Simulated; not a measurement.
# FSe, a composed functional: a self-consistent calculation at fixed positions

Program: an electronic-structure code (development build), plane waves with its own PAW datasets. The cell is a known structure type with other elements put in, at an estimated volume. It was generated, and needn't be a real material.

## Input

Lengths are in Å, energies in eV and positions fractional. Keys for the starting density, mixing and convergence are left out.

```yaml
crystal:
  lattice:
    - [0.0, 2.611571, 2.611571]
    - [2.611571, 0.0, 2.611571]
    - [2.611571, 2.611571, 0.0]
  atoms:
    - { symbol: F, position: [0.0, 0.0, 0.0] }
    - { symbol: Se, position: [0.5, 0.5, 0.5] }
kpoints:
  mp_grid: { grid: [6, 6, 6], shift: [0.0, 0.0, 0.0] }
magnetization:
  spin_polarized: false
scf:
  occupations: { method: fermi_dirac }
  lower_state_search: "off"
hamiltonian:
  pseudopotentials: { kind: paw }
  xc: { exchange: { rpw86: 0.83, b88: 0.17 }, correlation: lda }
basis:
  ecutwfc: 420
```

## Result

- Free energy: -6357.5161 eV per cell, -3178.7581 eV per atom (its zero depends on the PAW datasets)
- Energy extrapolated to zero smearing: -6357.4350 eV per cell
- Valence electrons: 23
- k-points at the start of the run: 16
- Spin: not polarised

Electrons near each atom are the smooth valence density's integral over a sphere (radii in Å: F 0.96, Se 1.40). The spheres may overlap, only waves up to 11 Å⁻¹ are summed, and the values aren't ionic charges.

| Atom | Electrons |
|---|---|
| F 1 | 6.55 |
| Se 2 | 14.42 |

Long-wave Fourier components of the smooth valence density, as its integral over the cell times exp(-iG·r), in electrons:

| h k l | d, Å | Re | Im |
|---|---|---|---|
| 0 0 1 | 3.016 | -5.32 | 0.00 |
| 0 1 0 | 3.016 | -5.32 | 0.00 |
| 1 0 0 | 3.016 | -5.32 | 0.00 |
| 1 1 1 | 3.016 | -5.32 | 0.00 |
| 0 1 1 | 2.612 | 14.8 | 0.00 |
| 1 0 1 | 2.612 | 14.8 | 0.00 |
| 1 1 0 | 2.612 | 14.8 | 0.00 |
| 0 1 -1 | 1.847 | 10.8 | 0.00 |
| 1 0 -1 | 1.847 | 10.8 | 0.00 |
| 1 1 2 | 1.847 | 10.8 | 0.00 |
| 1 2 1 | 1.847 | 10.8 | 0.00 |
| 1 -1 0 | 1.847 | 10.8 | 0.00 |
| 2 1 1 | 1.847 | 10.8 | 0.00 |
| 1 1 -1 | 1.575 | -3.18 | 0.00 |

This state isn't known to be the ground state.
